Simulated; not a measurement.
# KNi2In9, a composed functional +U: a self-consistent calculation at fixed positions

Program: an electronic-structure code (development build), plane waves with its own PAW datasets. The cell is a slab in vacuum. It was generated, and needn't be a real material.

## Input

Lengths are in Å, energies in eV and positions fractional. Keys for the starting density, mixing and convergence are left out.

```yaml
crystal:
  lattice:
    - [8.916832, 0.0, 0.0]
    - [4.647532, 7.495122, 0.0]
    - [0.0, 0.0, 12.830267]
  atoms:
    - { symbol: K, position: [0.968895, 0.034619, 0.256086], spin: 0.0 }
    - { symbol: Ni, position: [0.338541, 0.341762, 0.251959], spin: 2.0 }
    - { symbol: Ni, position: [0.655111, 0.681836, 0.258564], spin: 2.0 }
    - { symbol: In, position: [0.185325, 0.213778, 0.08434], spin: 0.0 }
    - { symbol: In, position: [0.765359, 0.434461, 0.074648], spin: 0.0 }
    - { symbol: In, position: [0.584084, 0.218752, 0.075119], spin: 0.0 }
    - { symbol: In, position: [0.826371, 0.797291, 0.07485], spin: 0.0 }
    - { symbol: In, position: [0.228566, 0.547278, 0.082003], spin: 0.0 }
    - { symbol: In, position: [0.42655, 0.77971, 0.087182], spin: 0.0 }
    - { symbol: In, position: [0.016543, 0.51247, 0.264078], spin: 0.0 }
    - { symbol: In, position: [0.504587, 0.503008, 0.233048], spin: 0.0 }
    - { symbol: In, position: [0.48904, 0.006573, 0.244719], spin: 0.0 }
kpoints:
  mp_grid: { grid: [3, 3, 1], shift: [0.0, 0.5, 0.0] }
magnetization:
  spin_polarized: true
scf:
  occupations: { method: gaussian, width: 0.0715 }
hamiltonian:
  pseudopotentials: { kind: paw }
  xc:
    exchange: { pbe: { weight: 1.0, kappa: 1.051, mu: 0.1214 } }
    correlation: lda
  hubbard:
    projectors: all-electron-ortho-atomic
    sites: [{ species: Ni, l: d, u_eff: 1.34 }]
basis:
  ecutwfc: 420
```

## Result

- Free energy: -63331.7317 eV per cell, -5277.6443 eV per atom (its zero depends on the PAW datasets)
- Energy extrapolated to zero smearing: -63331.7233 eV per cell
- Valence electrons: 162
- k-points at the start of the run: 5
- Spin: collinear, with every site's spin moment under 0.01 μB

Electrons near each atom are the smooth valence density's integral over a sphere (radii in Å: K 1.40, Ni 1.38, In 1.40). The spheres may overlap, only waves up to 11 Å⁻¹ are summed, and the values aren't ionic charges.

| Atom | Electrons |
|---|---|
| K 1 | 7.79 |
| Ni 2 | 17.63 |
| Ni 3 | 17.49 |
| In 4 | 11.38 |
| In 5 | 11.43 |
| In 6 | 11.43 |
| In 7 | 11.35 |
| In 8 | 11.47 |
| In 9 | 11.44 |
| In 10 | 11.46 |
| In 11 | 11.59 |
| In 12 | 11.53 |

Long-wave Fourier components of the smooth valence density, as its integral over the cell times exp(-iG·r), in electrons:

| h k l | d, Å | Re | Im |
|---|---|---|---|
| 0 0 1 | 12.830 | 65.1 | -117 |
| 1 1 0 | 7.748 | -25.3 | 3.46 |
| 1 0 0 | 7.578 | -30.8 | -0.18 |
| 0 1 0 | 7.495 | -32.0 | -1.25 |
| 1 1 1 | 6.633 | -0.24 | 24.2 |
| 1 1 -1 | 6.633 | -4.16 | -20.2 |
| 1 0 1 | 6.525 | -10.4 | 26.8 |
| 1 0 -1 | 6.525 | -6.95 | -25.8 |
| 0 1 1 | 6.472 | -9.40 | 23.2 |
| 0 1 -1 | 6.472 | -9.09 | -27.3 |
| 0 0 2 | 6.415 | -38.2 | -55.3 |
| 1 1 2 | 4.941 | 17.3 | 0.07 |
| 1 1 -2 | 4.941 | 15.2 | 0.03 |
| 1 0 2 | 4.896 | 15.6 | 13.0 |

This state isn't known to be the ground state.
